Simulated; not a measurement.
# LaAg4Sb2, r2SCAN with spin-orbit coupling: a self-consistent calculation at fixed positions

Program: an electronic-structure code (development build), plane waves with its own PAW datasets. The cell is a known structure type with other elements put in, then strained and with its atoms displaced. It was generated, and needn't be a real material.

## Input

Lengths are in Å, energies in eV and positions fractional. Keys for the starting density, mixing and convergence are left out.

```yaml
crystal:
  lattice:
    - [2.239294, 4.10494, -0.044112]
    - [-2.358349, 4.173676, 0.036319]
    - [-0.100437, -2.767377, 8.329003]
  atoms:
    - { symbol: La, position: [0.005679, 0.975946, 0.001436] }
    - { symbol: Ag, position: [0.150156, 0.151821, 0.416416] }
    - { symbol: Ag, position: [0.873696, 0.864454, 0.59524] }
    - { symbol: Ag, position: [0.415685, 0.450752, 0.309981] }
    - { symbol: Ag, position: [0.523389, 0.600307, 0.695647] }
    - { symbol: Sb, position: [0.233632, 0.268814, 0.78073] }
    - { symbol: Sb, position: [0.740858, 0.756963, 0.229128] }
kpoints:
  mp_grid: { grid: [5, 5, 2], shift: [0.0, 0.5, 0.5] }
magnetization:
  noncollinear: true
  spin_orbit: true
scf:
  occupations: { method: gaussian, width: 0.2593 }
hamiltonian:
  pseudopotentials: { kind: paw_fr }
  xc: r2scan
basis:
  ecutwfc: 500
```

## Result

- Free energy: -49614.7961 eV per cell, -7087.8280 eV per atom (its zero depends on the PAW datasets)
- Energy extrapolated to zero smearing: -49614.7750 eV per cell
- Valence electrons: 117
- k-points at the start of the run: 25
- Spin: spinor wavefunctions, with every site's spin moment under 0.01 μB

Electrons near each atom are the smooth valence density's integral over a sphere (radii in Å: La 1.40, Ag 1.40, Sb 1.40). The spheres may overlap, only waves up to 11 Å⁻¹ are summed, and the values aren't ionic charges.

| Atom | Electrons |
|---|---|
| La 1 | 8.18 |
| Ag 2 | 18.04 |
| Ag 3 | 18.08 |
| Ag 4 | 18.15 |
| Ag 5 | 18.17 |
| Sb 6 | 13.23 |
| Sb 7 | 13.24 |

Long-wave Fourier components of the smooth valence density, as its integral over the cell times exp(-iG·r), in electrons:

| h k l | d, Å | Re | Im |
|---|---|---|---|
| 0 0 1 | 8.323 | -29.0 | 1.11 |
| 0 0 2 | 4.161 | -24.6 | 1.04 |
| 1 1 -1 | 4.084 | -4.28 | -2.56 |
| 0 1 0 | 4.034 | -2.82 | 4.31 |
| 1 1 0 | 3.925 | -1.25 | 2.07 |
| 1 0 0 | 3.900 | -2.18 | -6.91 |
| 0 1 -1 | 3.835 | 2.75 | -1.06 |
| 1 0 -1 | 3.816 | -0.85 | 1.59 |
| 0 1 1 | 3.454 | -4.89 | 1.36 |
| 1 1 -2 | 3.453 | -4.40 | 3.15 |
| 1 0 1 | 3.303 | -1.52 | 3.71 |
| 1 1 1 | 3.182 | 3.20 | 2.24 |
| 1 0 -2 | 3.154 | -0.19 | 1.93 |
| 0 1 -2 | 3.110 | -2.97 | -0.65 |

This state isn't known to be the ground state.
